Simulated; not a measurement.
# S2CoSc, PBE: a self-consistent calculation at fixed positions

Program: an electronic-structure code (development build), plane waves with its own PAW datasets. The cell is a known structure type with other elements put in, at an estimated volume. It was generated, and needn't be a real material.

## Input

Lengths are in Å, energies in eV and positions fractional. Keys for the starting density, mixing and convergence are left out.

```yaml
crystal:
  lattice:
    - [1.83414919, 3.17683732, 0.0]
    - [-1.83414919, 3.17683732, 0.0]
    - [0.0, 0.0, 5.99182568]
  atoms:
    - { symbol: S, position: [0.3333, 0.3334, 0.776] }
    - { symbol: S, position: [0.6667, 0.6666, 0.2542] }
    - { symbol: Co, position: [0.3333, 0.3334, 0.4126], spin: 3, spin_axis: [1.0, 0.0, 0.0] }
    - { symbol: Sc, position: [0.0, 0.0, 0.0] }
kpoints:
  mp_grid: { grid: [6, 6, 3], shift: [0.0, 0.0, 0.5] }
magnetization:
  noncollinear: true
  spin_orbit: false
  spin_spiral: { q: [0.0, 0.0, 0.0] }
scf:
  occupations: { method: methfessel_paxton, width: 0.0479 }
hamiltonian:
  pseudopotentials: { kind: paw }
  xc: pbe
basis:
  ecutwfc: 420
```

## Result

- Free energy: -9070.6951 eV per cell, -2267.6738 eV per atom (its zero depends on the PAW datasets)
- Energy extrapolated to zero smearing: -9070.6952 eV per cell
- Valence electrons: 40
- k-points at the start of the run: 34
- Spin: spinor wavefunctions

Electrons near each atom are the smooth valence density's integral over a sphere (radii in Å: S 1.32, Co 1.39, Sc 1.40). The spheres may overlap, only waves up to 11 Å⁻¹ are summed, and the values aren't ionic charges. The spin moments are the program's own, under a smooth weight round each atom that overlaps its neighbours', so an atom can show some of a neighbour's spin and they needn't add up to the total. Each is in the spiral's frame at its atom.

| Atom | Electrons | Spin moment (x, y, z), μB |
|---|---|---|
| S 1 | 5.58 | 0.08, 0.00, 0.00 |
| S 2 | 5.60 | 0.14, 0.00, 0.00 |
| Co 3 | 16.69 | 1.72, 0.00, 0.00 |
| Sc 4 | 9.73 | 0.00, 0.00, 0.00 |

Long-wave Fourier components of the smooth valence density, as its integral over the cell times exp(-iG·r), in electrons:

| h k l | d, Å | Re | Im |
|---|---|---|---|
| 0 0 1 | 5.992 | -3.36 | -8.12 |
| 0 1 0 | 3.177 | -2.79 | -11.2 |
| 1 1 0 | 3.177 | -2.78 | 11.2 |
| 1 0 0 | 3.177 | -2.78 | -11.2 |
| 0 0 2 | 2.996 | 6.86 | 12.2 |
| 0 1 1 | 2.807 | 9.45 | 11.7 |
| 0 1 -1 | 2.807 | 12.4 | 5.37 |
| 1 1 1 | 2.807 | 12.4 | -5.38 |
| 1 1 -1 | 2.807 | 9.45 | -11.7 |
| 1 0 1 | 2.807 | 9.45 | 11.7 |
| 1 0 -1 | 2.807 | 12.4 | 5.38 |
| 0 1 2 | 2.180 | 11.7 | -8.87 |
| 0 1 -2 | 2.180 | -4.92 | 0.72 |
| 1 1 2 | 2.180 | -4.92 | -0.71 |

This state isn't known to be the ground state.
